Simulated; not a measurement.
# Ba3V2O8, a composed functional: a self-consistent calculation at fixed positions

Program: an electronic-structure code (development build), plane waves with its own PAW datasets. The cell matches entry 9017819 of the Crystallography Open Database, at 1.019 times its volume per atom.

## Input

Lengths are in Å, energies in eV and positions fractional. Keys for the starting density, mixing and convergence are left out.

```yaml
crystal:
  lattice:
    - [2.90486053, 1.67712387, 7.15787262]
    - [-2.90486053, 1.67712387, 7.15787262]
    - [0.0, -3.35424774, 7.15787262]
  atoms:
    - { symbol: Ba, position: [0.0, 0.0, 0.0] }
    - { symbol: Ba, position: [0.79487, 0.79486, 0.79487] }
    - { symbol: Ba, position: [0.20513, 0.20514, 0.20513] }
    - { symbol: V, position: [0.40732, 0.40733, 0.40732] }
    - { symbol: V, position: [0.59268, 0.59267, 0.59268] }
    - { symbol: O, position: [0.75781, 0.27291, 0.27291] }
    - { symbol: O, position: [0.27291, 0.75781, 0.27291] }
    - { symbol: O, position: [0.27291, 0.27291, 0.75781] }
    - { symbol: O, position: [0.72709, 0.72709, 0.24219] }
    - { symbol: O, position: [0.72709, 0.24219, 0.72709] }
    - { symbol: O, position: [0.24219, 0.72709, 0.72709] }
    - { symbol: O, position: [0.32819, 0.3282, 0.32819] }
    - { symbol: O, position: [0.67181, 0.6718, 0.67181] }
kpoints:
  mp_grid: { grid: [4, 4, 4], shift: [0.0, 0.0, 0.0] }
magnetization:
  spin_polarized: false
scf:
  occupations: { method: cold, width: 0.0559 }
  lower_state_search: "off"
hamiltonian:
  pseudopotentials: { kind: paw }
  xc:
    exchange: { pbe: { weight: 1.0, kappa: 1.176, mu: 0.1844 } }
    correlation: pbe
basis:
  ecutwfc: 420
```

## Result

- Free energy: -28105.9005 eV per cell, -2161.9923 eV per atom (its zero depends on the PAW datasets)
- Energy extrapolated to zero smearing: -28105.9005 eV per cell
- Valence electrons: 104
- k-points at the start of the run: 13
- Spin: not polarised

Electrons near each atom are the smooth valence density's integral over a sphere (radii in Å: Ba 1.40, V 1.40, O 0.95). The spheres may overlap, only waves up to 11 Å⁻¹ are summed, and the values aren't ionic charges.

| Atom | Electrons |
|---|---|
| Ba 1 | 7.35 |
| Ba 2 | 7.37 |
| Ba 3 | 7.37 |
| V 4 | 14.78 |
| V 5 | 14.78 |
| O 6 | 5.70 |
| O 7 | 5.70 |
| O 8 | 5.70 |
| O 9 | 5.70 |
| O 10 | 5.70 |
| O 11 | 5.70 |
| O 12 | 5.69 |
| O 13 | 5.69 |

Long-wave Fourier components of the smooth valence density, as its integral over the cell times exp(-iG·r), in electrons:

| h k l | d, Å | Re | Im |
|---|---|---|---|
| 1 1 1 | 7.158 | 0.18 | 0.00 |
| 0 0 1 | 4.899 | -15.5 | 0.00 |
| 0 1 0 | 4.899 | -15.5 | 0.00 |
| 1 0 0 | 4.899 | -15.5 | 0.00 |
| 1 1 0 | 4.556 | 8.88 | 0.00 |
| 0 1 1 | 4.556 | 8.88 | 0.00 |
| 1 0 1 | 4.556 | 8.88 | 0.00 |
| 1 1 2 | 3.671 | -16.4 | 0.00 |
| 1 2 1 | 3.671 | -16.4 | 0.00 |
| 2 1 1 | 3.671 | -16.4 | 0.00 |
| 2 2 2 | 3.579 | -25.1 | 0.00 |
| 2 2 1 | 3.267 | 18.6 | 0.00 |
| 1 2 2 | 3.267 | 18.6 | 0.00 |
| 2 1 2 | 3.267 | 18.6 | 0.00 |

This state isn't known to be the ground state.
